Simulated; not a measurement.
# FeO2CuAu, PBE +U: a self-consistent calculation at fixed positions

Program: an electronic-structure code (development build), plane waves with its own PAW datasets. The cell is a crystal's, with a point defect. It was generated, and needn't be a real material.

## Input

Lengths are in Å, energies in eV and positions fractional. Keys for the starting density, mixing and convergence are left out.

```yaml
crystal:
  lattice:
    - [1.74034, 3.01949, -0.001461]
    - [-1.742979, 3.021013, -0.000635]
    - [-1.743657, 1.005226, 6.58085]
  atoms:
    - { symbol: Fe, position: [0.490613, 0.969498, 0.505069], spin: 4.0 }
    - { symbol: O, position: [0.045966, 0.840761, 0.307388] }
    - { symbol: O, position: [0.920259, 0.211454, 0.684676] }
    - { symbol: Cu, position: [0.987508, 0.036821, 0.989258], spin: 1.0 }
    - { symbol: Au, position: [0.57928, 0.533515, 0.297168] }
kpoints:
  mp_grid: { grid: [6, 6, 3], shift: [0.5, 0.0, 0.5] }
magnetization:
  spin_polarized: true
scf:
  occupations: { method: fermi_dirac }
hamiltonian:
  pseudopotentials: { kind: paw }
  xc: pbe
  hubbard:
    projectors: all-electron-ortho-atomic
    sites:
      - { species: Cu, l: d, u_eff: 5.37 }
      - { species: Fe, l: d, u_eff: 5.37 }
    double_counting: amf
basis:
  ecutwfc: 420
```

## Result

- Free energy: -25383.2161 eV per cell, -5076.6432 eV per atom (its zero depends on the PAW datasets)
- Energy extrapolated to zero smearing: -25383.2156 eV per cell
- Valence electrons: 66
- k-points at the start of the run: 54
- Spin: collinear
- Total spin moment of the cell: about 0.0 μB

Electrons near each atom are the smooth valence density's integral over a sphere (radii in Å: Fe 1.40, O 0.95, Cu 1.40, Au 1.40). The spheres may overlap, only waves up to 11 Å⁻¹ are summed, and the values aren't ionic charges. The spin moments are the program's own, from other spheres that don't overlap.

| Atom | Electrons | Spin moment, μB |
|---|---|---|
| Fe 1 | 15.59 | 0.06 |
| O 2 | 6.10 | 0.00 |
| O 3 | 5.53 | 0.04 |
| Cu 4 | 18.35 | -0.02 |
| Au 5 | 19.24 | -0.04 |

Long-wave Fourier components of the smooth valence density, as its integral over the cell times exp(-iG·r), in electrons:

| h k l | d, Å | Re | Im |
|---|---|---|---|
| 0 0 1 | 6.581 | -6.08 | -14.5 |
| 0 0 2 | 3.290 | 9.68 | 7.89 |
| 1 1 0 | 2.986 | 18.5 | -12.9 |
| 0 1 1 | 2.984 | 15.0 | 5.17 |
| 1 0 0 | 2.982 | 0.95 | 6.90 |
| 1 1 1 | 2.888 | 18.8 | -4.90 |
| 0 1 0 | 2.887 | 17.1 | 0.60 |
| 1 0 -1 | 2.885 | 23.1 | -10.1 |
| 1 1 -1 | 2.577 | 19.9 | 9.65 |
| 0 1 2 | 2.575 | 23.3 | -6.33 |
| 1 0 1 | 2.573 | 25.3 | 8.61 |
| 1 1 2 | 2.398 | -6.50 | 6.69 |
| 0 1 -1 | 2.398 | -3.65 | -13.7 |
| 1 0 -2 | 2.398 | 5.53 | -1.30 |

This state isn't known to be the ground state.
